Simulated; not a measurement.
# InH, PBE: a self-consistent calculation at fixed positions

Program: an electronic-structure code (development build), plane waves with its own PAW datasets. The cell is a known structure type with other elements put in, at an estimated volume. It was generated, and needn't be a real material.

## Input

Lengths are in Å, energies in eV and positions fractional. Keys for the starting density, mixing and convergence are left out.

```yaml
crystal:
  lattice:
    - [0.0, 2.565644, 2.565644]
    - [2.565644, 0.0, 2.565644]
    - [2.565644, 2.565644, 0.0]
  atoms:
    - { symbol: In, position: [0.0, 0.0, 0.0] }
    - { symbol: H, position: [0.5, 0.5, 0.5] }
kpoints:
  mp_grid: { grid: [6, 6, 6], shift: [0.0, 0.0, 0.0] }
magnetization:
  spin_polarized: false
scf:
  occupations: { method: fermi_dirac }
  lower_state_search: "off"
hamiltonian:
  pseudopotentials: { kind: paw }
  xc: pbe
basis:
  ecutwfc: 420
```

## Result

- Free energy: -5612.7293 eV per cell, -2806.3646 eV per atom (its zero depends on the PAW datasets)
- Energy extrapolated to zero smearing: -5612.7142 eV per cell
- Valence electrons: 14
- k-points at the start of the run: 16
- Spin: not polarised

Electrons near each atom are the smooth valence density's integral over a sphere (radii in Å: In 1.40, H 0.66). The spheres may overlap, only waves up to 11 Å⁻¹ are summed, and the values aren't ionic charges.

| Atom | Electrons |
|---|---|
| In 1 | 11.29 |
| H 2 | 0.54 |

Long-wave Fourier components of the smooth valence density, as its integral over the cell times exp(-iG·r), in electrons:

| h k l | d, Å | Re | Im |
|---|---|---|---|
| 0 0 1 | 2.963 | 6.77 | 0.00 |
| 0 1 0 | 2.963 | 6.77 | 0.00 |
| 1 0 0 | 2.963 | 6.77 | 0.00 |
| 1 1 1 | 2.963 | 6.77 | 0.00 |
| 0 1 1 | 2.566 | 7.07 | 0.00 |
| 1 0 1 | 2.566 | 7.07 | 0.00 |
| 1 1 0 | 2.566 | 7.07 | 0.00 |
| 0 1 -1 | 1.814 | 4.41 | 0.00 |
| 1 0 -1 | 1.814 | 4.41 | 0.00 |
| 1 1 2 | 1.814 | 4.41 | 0.00 |
| 1 -1 0 | 1.814 | 4.41 | 0.00 |
| 1 2 1 | 1.814 | 4.41 | 0.00 |
| 2 1 1 | 1.814 | 4.41 | 0.00 |
| 0 1 2 | 1.547 | 2.82 | 0.00 |

This state isn't known to be the ground state.
